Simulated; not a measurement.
# S2Na4O8, PBE: a self-consistent calculation at fixed positions

Program: an electronic-structure code (development build), plane waves with its own PAW datasets. The cell is strained, with displaced atoms. It was generated, and needn't be a real material.

## Input

Lengths are in Å, energies in eV and positions fractional. Keys for the starting density, mixing and convergence are left out.

```yaml
crystal:
  lattice:
    - [-2.972711, 0.0208, 4.931328]
    - [2.917529, 0.006274, 4.898219]
    - [2.929862, 6.120587, 0.000508]
  atoms:
    - { symbol: S, position: [0.121403, 0.14161, 0.246411] }
    - { symbol: S, position: [0.87543, 0.866557, 0.749969] }
    - { symbol: Na, position: [0.425478, 0.437546, 0.246607] }
    - { symbol: Na, position: [0.81093, 0.820936, 0.244186] }
    - { symbol: Na, position: [0.552004, 0.566068, 0.745765] }
    - { symbol: Na, position: [0.193948, 0.181624, 0.765035] }
    - { symbol: O, position: [0.290588, 0.134828, 0.114662] }
    - { symbol: O, position: [0.136682, 0.294342, 0.384707] }
    - { symbol: O, position: [0.241524, 0.832613, 0.380708] }
    - { symbol: O, position: [0.81318, 0.262821, 0.111539] }
    - { symbol: O, position: [0.703742, 0.870585, 0.889154] }
    - { symbol: O, position: [0.863746, 0.700426, 0.609506] }
    - { symbol: O, position: [0.749978, 0.16672, 0.618632] }
    - { symbol: O, position: [0.188788, 0.740138, 0.88879] }
kpoints:
  mp_grid: { grid: [4, 4, 3], shift: [0.5, 0.5, 0.5] }
magnetization:
  spin_polarized: false
scf:
  occupations: { method: fermi_dirac }
  lower_state_search: "off"
hamiltonian:
  pseudopotentials: { kind: paw }
  xc: pbe
basis:
  ecutwfc: 420
```

## Result

- Free energy: -12294.2245 eV per cell, -878.1589 eV per atom (its zero depends on the PAW datasets)
- Energy extrapolated to zero smearing: -12294.2245 eV per cell
- Valence electrons: 96
- k-points at the start of the run: 24
- Spin: not polarised

Electrons near each atom are the smooth valence density's integral over a sphere (radii in Å: S 1.32, Na 1.40, O 0.95). The spheres may overlap, only waves up to 11 Å⁻¹ are summed, and the values aren't ionic charges.

| Atom | Electrons |
|---|---|
| S 1 | 10.25 |
| S 2 | 9.78 |
| Na 3 | 8.37 |
| Na 4 | 8.36 |
| Na 5 | 8.35 |
| Na 6 | 8.36 |
| O 7 | 6.00 |
| O 8 | 6.03 |
| O 9 | 5.93 |
| O 10 | 5.90 |
| O 11 | 5.92 |
| O 12 | 5.92 |
| O 13 | 5.99 |
| O 14 | 5.87 |

Long-wave Fourier components of the smooth valence density, as its integral over the cell times exp(-iG·r), in electrons:

| h k l | d, Å | Re | Im |
|---|---|---|---|
| 0 0 1 | 6.128 | 1.48 | -0.33 |
| 1 1 0 | 4.915 | -0.75 | 0.85 |
| 1 0 0 | 4.703 | 5.53 | -1.12 |
| 1 0 -1 | 4.679 | 5.84 | 0.45 |
| 0 1 0 | 4.654 | 6.16 | -0.14 |
| 0 1 1 | 4.649 | -6.59 | -0.63 |
| 1 1 1 | 3.844 | 2.54 | 0.25 |
| 1 1 -1 | 3.824 | -2.86 | -0.89 |
| 1 0 1 | 3.194 | -11.0 | -1.59 |
| 0 1 -1 | 3.173 | 10.9 | -0.70 |
| 1 0 -2 | 3.172 | -12.1 | 0.47 |
| 0 1 2 | 3.168 | -9.31 | 1.49 |
| 0 0 2 | 3.064 | -26.2 | 0.05 |
| 1 -1 -1 | 2.945 | 0.15 | 0.86 |

This state isn't known to be the ground state.
